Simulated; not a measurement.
# O2Cu2Cs2, r2SCAN +U: a self-consistent calculation at fixed positions

Program: an electronic-structure code (development build), plane waves with its own PAW datasets. The cell matches entry 1536958 of the Crystallography Open Database, at 0.996 times its volume per atom.

## Input

Lengths are in Å, energies in eV and positions fractional. Keys for the starting density, mixing and convergence are left out.

```yaml
crystal:
  lattice:
    - [2.94550443, 5.1120655, 0.0]
    - [2.94550443, -5.1120655, 0.0]
    - [0.0, 0.0, -5.0791102]
  atoms:
    - { symbol: O, position: [0.8739, 0.1261, 0.75] }
    - { symbol: O, position: [0.1261, 0.8739, 0.25] }
    - { symbol: Cu, position: [0.0, 0.0, 0.0] }
    - { symbol: Cu, position: [0.0, 0.0, 0.5] }
    - { symbol: Cs, position: [0.3285, 0.6715, 0.75] }
    - { symbol: Cs, position: [0.6715, 0.3285, 0.25] }
kpoints:
  mp_grid: { grid: [4, 4, 4], shift: [0.0, 0.0, 0.5] }
magnetization:
  spin_polarized: true
scf:
  occupations: { method: cold, width: 0.031 }
hamiltonian:
  pseudopotentials: { kind: paw }
  xc: r2scan
  hubbard: { projectors: atomic, sites: [{ species: Cu, l: d, u_eff: 6.26 }] }
basis:
  ecutwfc: 500
```

## Result

- Free energy: -25771.3743 eV per cell, -4295.2291 eV per atom (its zero depends on the PAW datasets)
- Energy extrapolated to zero smearing: -25771.3743 eV per cell
- Valence electrons: 68
- k-points at the start of the run: 14
- Spin: collinear, with every site's spin moment under 0.01 μB

Electrons near each atom are the smooth valence density's integral over a sphere (radii in Å: O 0.95, Cu 1.40, Cs 1.40). The spheres may overlap, only waves up to 11 Å⁻¹ are summed, and the values aren't ionic charges.

| Atom | Electrons |
|---|---|
| O 1 | 5.68 |
| O 2 | 5.68 |
| Cu 3 | 19.33 |
| Cu 4 | 19.33 |
| Cs 5 | 6.70 |
| Cs 6 | 6.70 |

Long-wave Fourier components of the smooth valence density, as its integral over the cell times exp(-iG·r), in electrons:

| h k l | d, Å | Re | Im |
|---|---|---|---|
| 1 -1 0 | 5.112 | 27.5 | 0.00 |
| 0 1 0 | 5.104 | 36.7 | 0.00 |
| 1 0 0 | 5.104 | 36.7 | 0.00 |
| 1 -1 1 | 3.603 | -17.0 | 0.00 |
| 1 -1 -1 | 3.603 | 17.0 | 0.00 |
| 0 1 1 | 3.600 | -0.03 | 0.00 |
| 0 1 -1 | 3.600 | 0.03 | 0.00 |
| 1 0 1 | 3.600 | 0.03 | 0.00 |
| 1 0 -1 | 3.600 | -0.03 | 0.00 |
| 1 -2 0 | 2.950 | 28.1 | 0.00 |
| 2 -1 0 | 2.950 | 28.1 | 0.00 |
| 1 1 0 | 2.946 | 43.4 | 0.00 |
| 2 -2 0 | 2.556 | 17.4 | 0.00 |
| 0 2 0 | 2.552 | 24.5 | 0.00 |

This state isn't known to be the ground state.
